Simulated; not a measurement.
# BaNbO3, r2SCAN with spin-orbit coupling: a self-consistent calculation at fixed positions

Program: an electronic-structure code (development build), plane waves with its own PAW datasets. The cell is strained, with displaced atoms. It was generated, and needn't be a real material.

## Input

Lengths are in Å, energies in eV and positions fractional. Keys for the starting density, mixing and convergence are left out.

```yaml
crystal:
  lattice:
    - [4.038197, -0.017852, -0.009965]
    - [-0.017852, 3.991935, 0.010212]
    - [-0.009965, 0.010212, 4.074504]
  atoms:
    - { symbol: Ba, position: [0.510984, 0.483827, 0.47282] }
    - { symbol: Nb, position: [0.989638, 0.001922, 0.026324], spin: 1, spin_axis: [-0.00245, 0.00251, 0.99999] }
    - { symbol: O, position: [0.020356, 0.003155, 0.486503] }
    - { symbol: O, position: [0.488538, 0.002861, 0.988896] }
    - { symbol: O, position: [0.992625, 0.504999, 0.997323] }
kpoints:
  mp_grid: { grid: [5, 5, 5], shift: [0.5, 0.0, 0.0] }
magnetization:
  noncollinear: true
  spin_orbit: true
scf:
  occupations: { method: fermi_dirac }
hamiltonian:
  pseudopotentials: { kind: paw_fr }
  xc: r2scan
basis:
  ecutwfc: 500
```

## Result

- Free energy: -12222.2382 eV per cell, -2444.4476 eV per atom (its zero depends on the PAW datasets)
- Energy extrapolated to zero smearing: -12222.2088 eV per cell
- Valence electrons: 41
- k-points at the start of the run: 125
- Spin: spinor wavefunctions
- Total spin moment of the cell: about (0.0, 0.0, 0.1) μB

Electrons near each atom are the smooth valence density's integral over a sphere (radii in Å: Ba 1.40, Nb 1.40, O 0.95). The spheres may overlap, only waves up to 11 Å⁻¹ are summed, and the values aren't ionic charges. The spin moments are the program's own, under a smooth weight round each atom that overlaps its neighbours', so an atom can show some of a neighbour's spin and they needn't add up to the total.

| Atom | Electrons | Spin moment (x, y, z), μB |
|---|---|---|
| Ba 1 | 7.45 | 0.00, 0.00, 0.00 |
| Nb 2 | 12.14 | 0.00, 0.00, 0.05 |
| O 3 | 5.83 | 0.00, 0.00, 0.01 |
| O 4 | 5.80 | 0.00, 0.00, 0.01 |
| O 5 | 5.83 | 0.00, 0.00, 0.01 |

Long-wave Fourier components of the smooth valence density, as the integral over the cell of the density times exp(-iG·r), in electrons:

| h k l | d, Å | Re | Im |
|---|---|---|---|
| 0 0 1 | 4.074 | 8.59 | -2.36 |
| 1 0 0 | 4.038 | 8.53 | 0.13 |
| 0 1 0 | 3.992 | 8.57 | -0.67 |
| 1 0 -1 | 2.875 | 4.97 | 1.79 |
| 1 0 1 | 2.861 | 5.09 | -0.49 |
| 0 1 1 | 2.859 | 4.86 | -0.30 |
| 1 -1 0 | 2.852 | 4.98 | -1.25 |
| 0 1 -1 | 2.844 | 4.96 | 1.06 |
| 1 1 0 | 2.826 | 4.90 | -0.51 |
| 1 -1 -1 | 2.344 | -8.07 | 2.23 |
| 1 -1 1 | 2.329 | -7.99 | -1.30 |
| 1 1 1 | 2.322 | -7.97 | -1.26 |
| 1 1 -1 | 2.322 | -8.01 | 2.23 |
| 0 0 2 | 2.037 | 14.0 | 0.16 |

This state isn't known to be the ground state.
